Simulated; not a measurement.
# LaGa2Au2, r2SCAN: a self-consistent calculation at fixed positions

Program: an electronic-structure code (development build), plane waves with its own PAW datasets. The cell is a known structure type with other elements put in, at an estimated volume. It was generated, and needn't be a real material.

## Input

Lengths are in Å, energies in eV and positions fractional. Keys for the starting density, mixing and convergence are left out.

```yaml
crystal:
  lattice:
    - [0.0, 4.374961, 0.0]
    - [4.374961, 0.0, 0.0]
    - [2.18748, 2.18748, -5.134552]
  atoms:
    - { symbol: La, position: [0.0, 0.0, 0.0] }
    - { symbol: Ga, position: [0.39, 0.39, 0.22] }
    - { symbol: Ga, position: [0.61, 0.61, 0.78] }
    - { symbol: Au, position: [0.75, 0.25, 0.5] }
    - { symbol: Au, position: [0.25, 0.75, 0.5] }
kpoints:
  mp_grid: { grid: [5, 5, 4], shift: [0.0, 0.0, 0.5] }
magnetization:
  spin_polarized: false
scf:
  occupations: { method: fermi_dirac, width: 0.0271 }
  lower_state_search: "off"
hamiltonian:
  pseudopotentials: { kind: paw }
  xc: r2scan
basis:
  ecutwfc: 500
```

## Result

- Free energy: -40175.5954 eV per cell, -8035.1191 eV per atom (its zero depends on the PAW datasets)
- Energy extrapolated to zero smearing: -40175.5933 eV per cell
- Valence electrons: 75
- k-points at the start of the run: 30
- Spin: not polarised

Electrons near each atom are the smooth valence density's integral over a sphere (radii in Å: La 1.40, Ga 1.40, Au 1.40). The spheres may overlap, only waves up to 11 Å⁻¹ are summed, and the values aren't ionic charges.

| Atom | Electrons |
|---|---|
| La 1 | 8.18 |
| Ga 2 | 12.42 |
| Ga 3 | 12.42 |
| Au 4 | 18.01 |
| Au 5 | 18.01 |

Long-wave Fourier components of the smooth valence density, as its integral over the cell times exp(-iG·r), in electrons:

| h k l | d, Å | Re | Im |
|---|---|---|---|
| 0 0 1 | 5.135 | -20.2 | 0.00 |
| 0 1 1 | 4.025 | -10.2 | 0.00 |
| 1 0 1 | 4.025 | -10.2 | 0.00 |
| 0 1 0 | 4.025 | -10.2 | 0.00 |
| 1 0 0 | 4.025 | -10.2 | 0.00 |
| 1 1 1 | 3.094 | -1.52 | 0.00 |
| 1 -1 0 | 3.094 | -1.51 | 0.00 |
| 0 1 2 | 2.696 | 11.4 | 0.00 |
| 1 0 2 | 2.696 | 11.4 | 0.00 |
| 0 1 -1 | 2.696 | 11.4 | 0.00 |
| 1 0 -1 | 2.696 | 11.4 | 0.00 |
| 1 1 0 | 2.650 | 27.1 | 0.00 |
| 1 1 2 | 2.650 | 27.1 | 0.00 |
| 1 -1 1 | 2.650 | 27.0 | 0.00 |

This state isn't known to be the ground state.
